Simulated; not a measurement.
# F2Fe2O2Co, r2SCAN with spin-orbit coupling: a self-consistent calculation at fixed positions

Program: an electronic-structure code (development build), plane waves with its own PAW datasets. The cell is a known structure type with other elements put in, at an estimated volume. It was generated, and needn't be a real material.

## Input

Lengths are in Å, energies in eV and positions fractional. Keys for the starting density, mixing and convergence are left out.

```yaml
crystal:
  lattice:
    - [0.0, 3.436432, 0.0]
    - [3.436432, 0.0, 0.0]
    - [1.718216, 1.718216, -5.829724]
  atoms:
    - { symbol: F, position: [0.75, 0.25, 0.5] }
    - { symbol: F, position: [0.25, 0.75, 0.5] }
    - { symbol: Fe, position: [0.3652, 0.3652, 0.2696], spin: 4, spin_axis: [0.353, 0.82417, -0.44287] }
    - { symbol: Fe, position: [0.6348, 0.6348, 0.7304], spin: 4, spin_axis: [0.353, 0.82417, -0.44287] }
    - { symbol: O, position: [0.5, 0.0, 0.0] }
    - { symbol: O, position: [0.0, 0.5, 0.0] }
    - { symbol: Co, position: [0.0, 0.0, 0.0], spin: 3, spin_axis: [0.353, 0.82417, -0.44287] }
kpoints:
  mp_grid: { grid: [6, 6, 3], shift: [0.5, 0.5, 0.5] }
magnetization:
  noncollinear: true
  spin_orbit: true
scf:
  occupations: { method: gaussian, width: 0.0905 }
hamiltonian:
  pseudopotentials: { kind: paw_fr }
  xc: r2scan
basis:
  ecutwfc: 500
```

## Result

- Free energy: -16854.0987 eV per cell, -2407.7284 eV per atom (its zero depends on the PAW datasets)
- Energy extrapolated to zero smearing: -16854.0922 eV per cell
- Valence electrons: 75
- k-points at the start of the run: 54
- Spin: spinor wavefunctions
- Total spin moment of the cell: about (3.2, 7.6, -4.1) μB

Electrons near each atom are the smooth valence density's integral over a sphere (radii in Å: F 0.96, Fe 1.40, O 0.95, Co 1.39). The spheres may overlap, only waves up to 11 Å⁻¹ are summed, and the values aren't ionic charges. The spin moments are the program's own, under a smooth weight round each atom that overlaps its neighbours', so an atom can show some of a neighbour's spin and they needn't add up to the total.

| Atom | Electrons | Spin moment (x, y, z), μB |
|---|---|---|
| F 1 | 6.77 | 0.12, 0.28, -0.15 |
| F 2 | 6.77 | 0.12, 0.28, -0.15 |
| Fe 3 | 15.06 | 1.24, 2.89, -1.55 |
| Fe 4 | 15.06 | 1.24, 2.89, -1.55 |
| O 5 | 5.93 | 0.19, 0.44, -0.24 |
| O 6 | 5.93 | 0.19, 0.44, -0.24 |
| Co 7 | 19.21 | 0.44, 1.02, -0.55 |

Long-wave Fourier components of the smooth valence density, as its integral over the cell times exp(-iG·r), in electrons:

| h k l | d, Å | Re | Im |
|---|---|---|---|
| 0 0 1 | 5.830 | 9.95 | 0.00 |
| 0 1 0 | 3.296 | -2.63 | 0.00 |
| 0 1 1 | 3.296 | -2.63 | 0.00 |
| 1 0 0 | 3.296 | -2.63 | 0.00 |
| 1 0 1 | 3.296 | -2.63 | 0.00 |
| 0 0 2 | 2.915 | 10.4 | 0.00 |
| 0 1 2 | 2.574 | 28.5 | 0.00 |
| 0 1 -1 | 2.574 | 28.5 | 0.00 |
| 1 0 2 | 2.574 | 28.5 | 0.00 |
| 1 0 -1 | 2.574 | 28.5 | 0.00 |
| 1 1 1 | 2.430 | 13.7 | 0.00 |
| 1 -1 0 | 2.430 | 14.0 | 0.00 |
| 1 1 0 | 2.243 | 10.2 | 0.00 |
| 1 1 2 | 2.243 | 10.2 | 0.00 |

A later search on this cell and these settings reached a state 1.9 meV per atom lower, so the state above isn't the ground state.
